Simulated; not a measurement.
# CrDyO3, r2SCAN: a self-consistent calculation at fixed positions

Program: an electronic-structure code (development build), plane waves with its own PAW datasets. The cell is a known structure type with other elements put in, at an estimated volume. It was generated, and needn't be a real material.

## Input

Lengths are in Å, energies in eV and positions fractional. Keys for the starting density, mixing and convergence are left out.

```yaml
crystal:
  lattice:
    - [3.831843, 0.0, 0.0]
    - [0.0, 3.831843, 0.0]
    - [0.0, 0.0, 3.831843]
  atoms:
    - { symbol: Cr, position: [0.5, 0.5, 0.5] }
    - { symbol: Dy, position: [0.0, 0.0, 0.0] }
    - { symbol: O, position: [0.5, 0.5, 0.0] }
    - { symbol: O, position: [0.0, 0.5, 0.5] }
    - { symbol: O, position: [0.5, 0.0, 0.5] }
kpoints:
  mp_grid: { grid: [5, 5, 5], shift: [0.0, 0.0, 0.0] }
magnetization:
  spin_polarized: false
scf:
  occupations: { method: fermi_dirac, width: 0.0572 }
  lower_state_search: standard
hamiltonian:
  pseudopotentials: { kind: paw }
  xc: r2scan
basis:
  ecutwfc: 500
```

## Result

- Free energy: -15707.1279 eV per cell, -3141.4256 eV per atom (its zero depends on the PAW datasets)
- Energy extrapolated to zero smearing: -15707.0363 eV per cell
- Valence electrons: 52
- k-points at the start of the run: 63 (the crystal's symmetry wasn't imposed)
- Spin: not polarised

Electrons near each atom are the smooth valence density's integral over a sphere (radii in Å: Cr 1.40, Dy 1.40, O 0.95). The spheres may overlap, only waves up to 11 Å⁻¹ are summed, and the values aren't ionic charges.

| Atom | Electrons |
|---|---|
| Cr 1 | 14.71 |
| Dy 2 | 17.68 |
| O 3 | 5.76 |
| O 4 | 5.76 |
| O 5 | 5.76 |

Long-wave Fourier components of the smooth valence density, as the integral over the cell of the density times exp(-iG·r), in electrons:

| h k l | d, Å | Re | Im |
|---|---|---|---|
| 0 0 1 | 3.832 | -1.08 | 0.00 |
| 0 1 0 | 3.832 | -1.08 | 0.00 |
| 1 0 0 | 3.832 | -1.08 | 0.00 |
| 0 1 1 | 2.709 | 16.1 | 0.00 |
| 0 1 -1 | 2.709 | 16.1 | 0.00 |
| 1 0 1 | 2.709 | 16.1 | 0.00 |
| 1 0 -1 | 2.709 | 16.1 | 0.00 |
| 1 1 0 | 2.709 | 16.1 | 0.00 |
| 1 -1 0 | 2.709 | 16.1 | 0.00 |
| 1 1 1 | 2.212 | 12.9 | 0.00 |
| 1 1 -1 | 2.212 | 12.9 | 0.00 |
| 1 -1 1 | 2.212 | 12.9 | 0.00 |
| 1 -1 -1 | 2.212 | 12.9 | 0.00 |
| 0 0 2 | 1.916 | 23.0 | 0.00 |

This state isn't known to be the ground state. Spin polarisation was switched off, and a magnetic state may lie much lower.
